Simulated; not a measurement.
# Sn2Tm4, PBE: a self-consistent calculation at fixed positions

Program: an electronic-structure code (development build), plane waves with its own PAW datasets. The cell is a known structure type with other elements put in, at an estimated volume. It was generated, and needn't be a real material.

## Input

Lengths are in Å, energies in eV and positions fractional. Keys for the starting density, mixing and convergence are left out.

```yaml
crystal:
  lattice:
    - [5.81387472, 0.0, 0.0]
    - [0.0, 5.81387472, 0.0]
    - [0.0, 0.0, 3.92910593]
  atoms:
    - { symbol: Sn, position: [0.0, 0.0, 0.0] }
    - { symbol: Sn, position: [0.5, 0.5, 0.5] }
    - { symbol: Tm, position: [0.307, 0.307, 0.0], spin: 2.0 }
    - { symbol: Tm, position: [0.193, 0.807, 0.5], spin: 2.0 }
    - { symbol: Tm, position: [0.693, 0.693, 0.0], spin: 2.0 }
    - { symbol: Tm, position: [0.807, 0.193, 0.5], spin: 2.0 }
kpoints:
  mp_grid: { grid: [3, 3, 5], shift: [0.5, 0.5, 0.5] }
magnetization:
  spin_polarized: true
scf:
  occupations: { method: gaussian, width: 0.0237 }
hamiltonian:
  pseudopotentials: { kind: paw }
  xc: pbe
basis:
  ecutwfc: 420
```

## Result

- Free energy: -63683.9005 eV per cell, -10613.9834 eV per atom (its zero depends on the PAW datasets)
- Energy extrapolated to zero smearing: -63683.8980 eV per cell
- Valence electrons: 120
- k-points at the start of the run: 23 (the crystal's symmetry wasn't imposed)
- Spin: collinear
- Total spin moment of the cell: about 4.0 μB

Electrons near each atom are the smooth valence density's integral over a sphere (radii in Å: Sn 1.40, Tm 1.40). The spheres may overlap, only waves up to 11 Å⁻¹ are summed, and the values aren't ionic charges. The spin moments are the program's own, from other spheres that don't overlap.

| Atom | Electrons | Spin moment, μB |
|---|---|---|
| Sn 1 | 13.34 | 0.01 |
| Sn 2 | 13.34 | 0.01 |
| Tm 3 | 21.33 | 1.28 |
| Tm 4 | 21.33 | 1.28 |
| Tm 5 | 21.33 | 1.28 |
| Tm 6 | 21.33 | 1.28 |

Long-wave Fourier components of the smooth valence density, as its integral over the cell times exp(-iG·r), in electrons:

| h k l | d, Å | Re | Im |
|---|---|---|---|
| 1 1 0 | 4.111 | 29.9 | 0.00 |
| 1 -1 0 | 4.111 | 29.9 | 0.00 |
| 0 1 1 | 3.255 | -5.51 | 0.00 |
| 0 1 -1 | 3.255 | -5.50 | 0.00 |
| 1 0 1 | 3.255 | -5.51 | 0.00 |
| 1 0 -1 | 3.255 | -5.51 | 0.00 |
| 0 2 0 | 2.907 | -30.7 | 0.00 |
| 2 0 0 | 2.907 | -30.7 | 0.00 |
| 1 1 1 | 2.840 | -53.5 | 0.00 |
| 1 1 -1 | 2.840 | -53.5 | 0.00 |
| 1 -1 1 | 2.840 | 53.5 | 0.00 |
| 1 -1 -1 | 2.840 | 53.5 | 0.00 |
| 1 2 0 | 2.600 | 35.3 | 0.00 |
| 1 -2 0 | 2.600 | -35.3 | 0.00 |

This state isn't known to be the ground state. An open f shell has many self-consistent states, and a run often ends in a higher one.
